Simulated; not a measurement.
# AuCrSr2, r2SCAN: a self-consistent calculation at fixed positions

Program: an electronic-structure code (development build), plane waves with its own PAW datasets. The cell is a known structure type with other elements put in, at an estimated volume. It was generated, and needn't be a real material.

## Input

Lengths are in Å, energies in eV and positions fractional. Keys for the starting density, mixing and convergence are left out.

```yaml
crystal:
  lattice:
    - [1.897856, 3.287182, 0.0]
    - [-1.897856, 3.287182, 0.0]
    - [-1.897856, 1.095724, 7.798229]
  atoms:
    - { symbol: Au, position: [0.8327, 0.3346, 0.4982] }
    - { symbol: Cr, position: [0.3333, 0.3334, 0.9999] }
    - { symbol: Sr, position: [0.9403, 0.1194, 0.821] }
    - { symbol: Sr, position: [0.7253, 0.5494, 0.176] }
kpoints:
  mp_grid: { grid: [6, 6, 3], shift: [0.0, 0.5, 0.5] }
magnetization:
  spin_polarized: false
scf:
  occupations: { method: gaussian, width: 0.2207 }
  lower_state_search: "off"
hamiltonian:
  pseudopotentials: { kind: paw }
  xc: r2scan
basis:
  ecutwfc: 500
```

## Result

- Free energy: -23647.4732 eV per cell, -5911.8683 eV per atom (its zero depends on the PAW datasets)
- Energy extrapolated to zero smearing: -23647.3759 eV per cell
- Valence electrons: 53
- k-points at the start of the run: 33
- Spin: not polarised

Electrons near each atom are the smooth valence density's integral over a sphere (radii in Å: Au 1.40, Cr 1.40, Sr 1.40). The spheres may overlap, only waves up to 11 Å⁻¹ are summed, and the values aren't ionic charges.

| Atom | Electrons |
|---|---|
| Au 1 | 17.94 |
| Cr 2 | 13.65 |
| Sr 3 | 8.51 |
| Sr 4 | 8.52 |

Long-wave Fourier components of the smooth valence density, as its integral over the cell times exp(-iG·r), in electrons:

| h k l | d, Å | Re | Im |
|---|---|---|---|
| 0 0 1 | 7.798 | 3.12 | -0.12 |
| 0 0 2 | 3.899 | 18.0 | 0.20 |
| 0 1 1 | 3.255 | 5.23 | 9.18 |
| 1 1 0 | 3.255 | 5.22 | -9.18 |
| 1 0 0 | 3.255 | 5.22 | 9.18 |
| 0 1 0 | 3.165 | -12.2 | -20.9 |
| 1 0 -1 | 3.165 | -12.2 | -20.9 |
| 1 1 1 | 3.165 | -12.2 | 20.9 |
| 1 0 1 | 2.866 | -6.20 | -10.9 |
| 1 1 -1 | 2.866 | -6.20 | 10.9 |
| 0 1 2 | 2.866 | -6.20 | -10.9 |
| 0 1 -1 | 2.690 | -2.89 | -5.13 |
| 1 0 -2 | 2.690 | -2.89 | -5.14 |
| 1 1 2 | 2.690 | -2.89 | 5.14 |

This state isn't known to be the ground state.
